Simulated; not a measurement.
# GdSb, r2SCAN +U with spin-orbit coupling: a self-consistent calculation at fixed positions

Program: an electronic-structure code (development build), plane waves with its own PAW datasets. The cell is a known structure type with other elements put in, at an estimated volume. It was generated, and needn't be a real material.

## Input

Lengths are in Å, energies in eV and positions fractional. Keys for the starting density, mixing and convergence are left out.

```yaml
crystal:
  lattice:
    - [0.0, 3.13544815, 3.13544815]
    - [3.13544815, 0.0, 3.13544815]
    - [3.13544815, 3.13544815, 0.0]
  atoms:
    - { symbol: Gd, position: [0.0, 0.0, 0.0] }
    - { symbol: Sb, position: [0.5, 0.5, 0.5] }
kpoints:
  mp_grid: { grid: [5, 5, 5], shift: [0.0, 0.0, 0.0] }
magnetization:
  noncollinear: true
  spin_orbit: true
scf:
  occupations: { method: fermi_dirac }
hamiltonian:
  pseudopotentials: { kind: paw_fr }
  xc: r2scan
  hubbard:
    projectors: all-electron-ortho-atomic
    sites: [{ species: Gd, l: f, u_eff: 5.63 }]
    double_counting: amf
basis:
  ecutwfc: 500
```

## Result

- Free energy: -15819.1907 eV per cell, -7909.5953 eV per atom (its zero depends on the PAW datasets)
- Energy extrapolated to zero smearing: -15819.1406 eV per cell
- Valence electrons: 33
- k-points at the start of the run: 63 (the crystal's symmetry wasn't imposed)
- Spin: spinor wavefunctions, with every site's spin moment under 0.01 μB

Electrons near each atom are the smooth valence density's integral over a sphere (radii in Å: Gd 1.40, Sb 1.40). The spheres may overlap, only waves up to 11 Å⁻¹ are summed, and the values aren't ionic charges.

| Atom | Electrons |
|---|---|
| Gd 1 | 15.85 |
| Sb 2 | 13.28 |

Eigenvalues of the Hubbard occupation matrices (spin and orbital together):

- Gd 1 4f: 0.00 0.00 0.00 0.00 0.00 0.00 0.84 0.84 0.99 0.99 0.99 0.99 1.00 1.00

Long-wave Fourier components of the smooth valence density, as its integral over the cell times exp(-iG·r), in electrons:

| h k l | d, Å | Re | Im |
|---|---|---|---|
| 0 0 1 | 3.620 | 1.82 | 0.00 |
| 0 1 0 | 3.620 | 1.82 | 0.00 |
| 1 0 0 | 3.620 | 1.82 | 0.00 |
| 1 1 1 | 3.620 | 1.82 | 0.00 |
| 0 1 1 | 3.135 | 20.2 | 0.00 |
| 1 0 1 | 3.135 | 20.2 | 0.00 |
| 1 1 0 | 3.135 | 20.2 | 0.00 |
| 0 1 -1 | 2.217 | 14.3 | 0.00 |
| 1 0 -1 | 2.217 | 14.3 | 0.00 |
| 1 1 2 | 2.217 | 14.3 | 0.00 |
| 1 -1 0 | 2.217 | 14.3 | 0.00 |
| 1 2 1 | 2.217 | 14.3 | 0.00 |
| 2 1 1 | 2.217 | 14.3 | 0.00 |
| 0 1 2 | 1.891 | 0.74 | 0.00 |

A later search on this cell and these settings reached a state 2092 meV per atom lower, so the state above isn't the ground state.
